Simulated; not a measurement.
# Y2Se6P2, PBE0: a self-consistent calculation at fixed positions

Program: an electronic-structure code (development build), plane waves with its own PAW datasets. The cell is a known structure type with other elements put in, at an estimated volume. It was generated, and needn't be a real material.

## Input

Lengths are in Å, energies in eV and positions fractional. Keys for the starting density, mixing and convergence are left out.

```yaml
crystal:
  lattice:
    - [6.693266, 0.0, 0.0]
    - [-3.346633, 5.796542, 0.0]
    - [0.0, -3.864358, 7.035381]
  atoms:
    - { symbol: "Y", position: [0.16788, 0.33576, 0.50364] }
    - { symbol: "Y", position: [0.83212, 0.66424, 0.49636] }
    - { symbol: Se, position: [0.41104, 0.15724, 0.24522] }
    - { symbol: Se, position: [0.08798, 0.49902, 0.24522] }
    - { symbol: Se, position: [0.7462, 0.83418, 0.24522] }
    - { symbol: Se, position: [0.58896, 0.84276, 0.75478] }
    - { symbol: Se, position: [0.91202, 0.50098, 0.75478] }
    - { symbol: Se, position: [0.2538, 0.16582, 0.75478] }
    - { symbol: P, position: [0.44516, 0.89032, 0.33548] }
    - { symbol: P, position: [0.55484, 0.10968, 0.66452] }
kpoints:
  mp_grid: { grid: [2, 2, 2], shift: [0, 0, 0] }
magnetization:
  spin_polarized: false
scf:
  occupations: { method: gaussian, width: 0.0411 }
hamiltonian:
  pseudopotentials: { kind: paw }
  xc: pbe0
basis:
  ecutwfc: 420
```

## Result

The hybrid ran on the mesh above. Its free energy and density were then corrected to a 3×4×3 mesh, by adding the change that a PBE run showed between the two meshes.

- Free energy: -42046.1238 eV per cell, -4204.6124 eV per atom (its zero depends on the PAW datasets)
- Valence electrons: 128
- k-points at the start of the run: 4
- Spin: not polarised

Electrons near each atom are the smooth valence density's integral over a sphere (radii in Å: Y 1.40, Se 1.40, P 1.39). The spheres may overlap, only waves up to 11 Å⁻¹ are summed, and the values aren't ionic charges.

| Atom | Electrons |
|---|---|
| Y 1 | 8.81 |
| Y 2 | 8.81 |
| Se 3 | 15.06 |
| Se 4 | 15.06 |
| Se 5 | 15.06 |
| Se 6 | 15.06 |
| Se 7 | 15.06 |
| Se 8 | 15.06 |
| P 9 | 4.73 |
| P 10 | 4.73 |

Long-wave Fourier components of the smooth valence density, as its integral over the cell times exp(-iG·r), in electrons:

| h k l | d, Å | Re | Im |
|---|---|---|---|
| 0 0 1 | 7.035 | -19.9 | 0.00 |
| 1 0 0 | 5.590 | 1.00 | 0.00 |
| 0 1 -1 | 5.590 | 1.01 | 0.00 |
| 1 -1 0 | 5.590 | 1.00 | 0.00 |
| 0 1 0 | 5.081 | -1.56 | 0.00 |
| 1 0 -1 | 5.081 | -1.55 | 0.00 |
| 1 -1 1 | 5.081 | -1.55 | 0.00 |
| 0 1 -2 | 3.902 | -6.78 | 0.00 |
| 1 0 1 | 3.902 | -6.79 | 0.00 |
| 1 -1 -1 | 3.902 | -6.79 | 0.00 |
| 0 0 2 | 3.518 | -61.2 | 0.00 |
| 0 1 1 | 3.412 | 7.53 | 0.00 |
| 1 0 -2 | 3.412 | 7.53 | 0.00 |
| 1 -1 2 | 3.412 | 7.53 | 0.00 |

This state isn't known to be the ground state.
